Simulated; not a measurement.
# N4P2Li, a composed functional: a self-consistent calculation at fixed positions

Program: an electronic-structure code (development build), plane waves with its own PAW datasets. The cell is a crystal's, with a point defect. It was generated, and needn't be a real material.

## Input

Lengths are in Å, energies in eV and positions fractional. Keys for the starting density, mixing and convergence are left out.

```yaml
crystal:
  lattice:
    - [-0.017927, 4.636581, -0.002665]
    - [4.676645, -0.017927, -0.041517]
    - [2.361656, 2.3114, -3.620974]
  atoms:
    - { symbol: "N", position: [0.374688, 0.291446, 0.75547] }
    - { symbol: "N", position: [0.712799, 0.131704, 0.228577] }
    - { symbol: "N", position: [0.869154, 0.941636, 0.762102] }
    - { symbol: "N", position: [0.068868, 0.609024, 0.251629] }
    - { symbol: P, position: [0.977372, 0.001495, 0.995678] }
    - { symbol: P, position: [0.745409, 0.24877, 0.514848] }
    - { symbol: Li, position: [0.244325, 0.761722, 0.495104] }
kpoints:
  mp_grid: { grid: [5, 5, 5], shift: [0.5, 0.0, 0.0] }
magnetization:
  spin_polarized: false
scf:
  occupations: { method: gaussian, width: 0.0779 }
  lower_state_search: "off"
hamiltonian:
  pseudopotentials: { kind: paw }
  xc:
    exchange: { pbe: { weight: 1.0, kappa: 0.716, mu: 0.2745 } }
    correlation: lda
basis:
  ecutwfc: 420
```

## Result

- Free energy: -3341.3004 eV per cell, -477.3286 eV per atom (its zero depends on the PAW datasets)
- Energy extrapolated to zero smearing: -3341.2892 eV per cell
- Valence electrons: 33
- k-points at the start of the run: 63
- Spin: not polarised

Electrons near each atom are the smooth valence density's integral over a sphere (radii in Å: N 1.02, P 1.39, Li 1.40). The spheres may overlap, only waves up to 11 Å⁻¹ are summed, and the values aren't ionic charges.

| Atom | Electrons |
|---|---|
| N 1 | 5.19 |
| N 2 | 5.19 |
| N 3 | 5.33 |
| N 4 | 5.06 |
| P 5 | 7.25 |
| P 6 | 6.93 |
| Li 7 | 3.10 |

Long-wave Fourier components of the smooth valence density, as its integral over the cell times exp(-iG·r), in electrons:

| h k l | d, Å | Re | Im |
|---|---|---|---|
| 0 1 1 | 3.953 | 5.30 | 3.05 |
| 1 0 1 | 3.900 | 4.11 | -2.01 |
| 1 0 0 | 3.895 | 4.98 | 2.98 |
| 0 1 0 | 3.889 | 4.90 | -3.21 |
| 0 0 1 | 3.599 | -1.07 | 0.24 |
| 1 -1 0 | 3.305 | -2.14 | 0.72 |
| 1 1 1 | 3.280 | -1.85 | 0.28 |
| 1 -1 -1 | 2.449 | 2.61 | -9.80 |
| 1 1 2 | 2.440 | 3.55 | -10.4 |
| 1 -1 1 | 2.420 | 4.26 | 10.9 |
| 1 1 0 | 2.408 | 3.40 | 10.1 |
| 0 2 1 | 2.338 | -5.21 | -1.06 |
| 2 0 1 | 2.318 | -5.81 | 0.99 |
| 0 1 2 | 2.150 | -1.47 | 2.55 |

This state isn't known to be the ground state.
